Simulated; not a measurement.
# KTaGa3, ωPBEh: a self-consistent calculation at fixed positions

Program: an electronic-structure code (development build), plane waves with its own PAW datasets. The cell is a known structure type with other elements put in, at an estimated volume. It was generated, and needn't be a real material.

## Input

Lengths are in Å, energies in eV and positions fractional. Keys for the starting density, mixing and convergence are left out.

```yaml
crystal:
  lattice:
    - [4.48468, 0.0, 0.0]
    - [0.0, 4.48468, 0.0]
    - [0.0, 0.0, 4.48468]
  atoms:
    - { symbol: K, position: [0.0, 0.0, 0.0] }
    - { symbol: Ta, position: [0.5, 0.5, 0.5] }
    - { symbol: Ga, position: [0.5, 0.5, 0.0] }
    - { symbol: Ga, position: [0.0, 0.5, 0.5] }
    - { symbol: Ga, position: [0.5, 0.0, 0.5] }
kpoints:
  mp_grid: { grid: [2, 2, 2], shift: [0, 0, 0] }
magnetization:
  spin_polarized: false
scf:
  occupations: { method: gaussian, width: 0.018 }
hamiltonian:
  pseudopotentials: { kind: paw }
  xc: wpbeh
basis:
  ecutwfc: 420
```

## Result

The hybrid ran on the mesh above. Its free energy and density were then corrected to a 4×4×4 mesh, by adding the change that a PBE run showed between the two meshes.

- Free energy: -22807.0992 eV per cell, -4561.4198 eV per atom (its zero depends on the PAW datasets)
- Valence electrons: 61
- k-points at the start of the run: 4
- Spin: not polarised

Electrons near each atom are the smooth valence density's integral over a sphere (radii in Å: K 1.40, Ta 1.40, Ga 1.40). The spheres may overlap, only waves up to 11 Å⁻¹ are summed, and the values aren't ionic charges.

| Atom | Electrons |
|---|---|
| K 1 | 8.10 |
| Ta 2 | 12.46 |
| Ga 3 | 12.69 |
| Ga 4 | 12.69 |
| Ga 5 | 12.69 |

Long-wave Fourier components of the smooth valence density, as its integral over the cell times exp(-iG·r), in electrons:

| h k l | d, Å | Re | Im |
|---|---|---|---|
| 0 0 1 | 4.485 | -13.7 | 0.00 |
| 0 1 0 | 4.485 | -13.7 | 0.00 |
| 1 0 0 | 4.485 | -13.7 | 0.00 |
| 0 1 1 | 3.171 | 3.08 | 0.00 |
| 0 1 -1 | 3.171 | 3.08 | 0.00 |
| 1 0 1 | 3.171 | 3.08 | 0.00 |
| 1 0 -1 | 3.171 | 3.08 | 0.00 |
| 1 1 0 | 3.171 | 3.08 | 0.00 |
| 1 -1 0 | 3.171 | 3.08 | 0.00 |
| 1 1 1 | 2.589 | 23.8 | 0.00 |
| 1 1 -1 | 2.589 | 23.8 | 0.00 |
| 1 -1 1 | 2.589 | 23.8 | 0.00 |
| 1 -1 -1 | 2.589 | 23.8 | 0.00 |
| 0 0 2 | 2.242 | 30.4 | 0.00 |

This state isn't known to be the ground state.
